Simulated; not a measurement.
# In6U2, PBE with spin-orbit coupling: a self-consistent calculation at fixed positions

Program: an electronic-structure code (development build), plane waves with its own PAW datasets. The cell matches entry 1540234 of the Crystallography Open Database, at 1.022 times its volume per atom.

## Input

Lengths are in Å, energies in eV and positions fractional. Keys for the starting density, mixing and convergence are left out.

```yaml
crystal:
  lattice:
    - [4.63507556, 0.0, 4.63507556]
    - [0.0, 4.63507556, 0.0]
    - [4.63507556, 0.0, -4.63507556]
  atoms:
    - { symbol: In, position: [0.25, 0.5, 0.75] }
    - { symbol: In, position: [0.75, 0.5, 0.25] }
    - { symbol: In, position: [0.0, 0.0, 0.5] }
    - { symbol: In, position: [0.5, 0.0, 0.0] }
    - { symbol: In, position: [0.25, 0.5, 0.25] }
    - { symbol: In, position: [0.75, 0.5, 0.75] }
    - { symbol: U, position: [0.0, 0.0, 0.0], spin: 2, spin_axis: [0.70711, 0.0, -0.70711] }
    - { symbol: U, position: [0.5, 0.0, 0.5], spin: -2, spin_axis: [0.70711, 0.0, -0.70711] }
kpoints:
  mp_grid: { grid: [3, 4, 3], shift: [0.0, 0.5, 0.0] }
magnetization:
  noncollinear: true
  spin_orbit: true
scf:
  occupations: { method: fermi_dirac }
hamiltonian:
  pseudopotentials: { kind: paw_fr }
  xc: pbe
basis:
  ecutwfc: 420
```

## Result

- Free energy: -61950.1409 eV per cell, -7743.7676 eV per atom (its zero depends on the PAW datasets)
- Energy extrapolated to zero smearing: -61949.9867 eV per cell
- Valence electrons: 106
- k-points at the start of the run: 8
- Spin: spinor wavefunctions
- Total spin moment of the cell: about (0.0, 0.0, 0.0) μB

Electrons near each atom are the smooth valence density's integral over a sphere (radii in Å: In 1.40, U 1.40). The spheres may overlap, only waves up to 11 Å⁻¹ are summed, and the values aren't ionic charges. The spin moments are the program's own, under a smooth weight round each atom that overlaps its neighbours', so an atom can show some of a neighbour's spin and they needn't add up to the total.

| Atom | Electrons | Spin moment (x, y, z), μB |
|---|---|---|
| In 1 | 11.51 | 0.00, 0.00, 0.00 |
| In 2 | 11.51 | 0.00, 0.00, 0.00 |
| In 3 | 11.51 | 0.00, 0.00, 0.00 |
| In 4 | 11.51 | 0.00, 0.00, 0.00 |
| In 5 | 11.51 | 0.00, 0.00, 0.00 |
| In 6 | 11.51 | 0.00, 0.00, 0.00 |
| U 7 | 10.84 | 1.04, 0.00, -1.04 |
| U 8 | 10.84 | -1.04, 0.00, 1.04 |

Long-wave Fourier components of the smooth valence density, as the integral over the cell of the density times exp(-iG·r), in electrons:

| h k l | d, Å | Re | Im |
|---|---|---|---|
| 0 1 0 | 4.635 | -1.80 | 0.00 |
| 1 0 1 | 4.635 | -1.80 | 0.00 |
| 1 0 -1 | 4.635 | -1.80 | 0.00 |
| 0 0 2 | 3.277 | -3.95 | 0.00 |
| 1 1 1 | 3.277 | -3.93 | 0.00 |
| 1 1 -1 | 3.277 | -3.93 | 0.00 |
| 1 -1 1 | 3.277 | -3.93 | 0.00 |
| 1 -1 -1 | 3.277 | -3.93 | 0.00 |
| 2 0 0 | 3.277 | -3.95 | 0.00 |
| 0 1 2 | 2.676 | 49.4 | 0.00 |
| 0 1 -2 | 2.676 | 49.4 | 0.00 |
| 2 1 0 | 2.676 | 49.4 | 0.00 |
| 2 -1 0 | 2.676 | 49.4 | 0.00 |
| 0 2 0 | 2.317 | 40.9 | 0.00 |

This state isn't known to be the ground state. An open f shell has many self-consistent states, and a run often ends in a higher one.
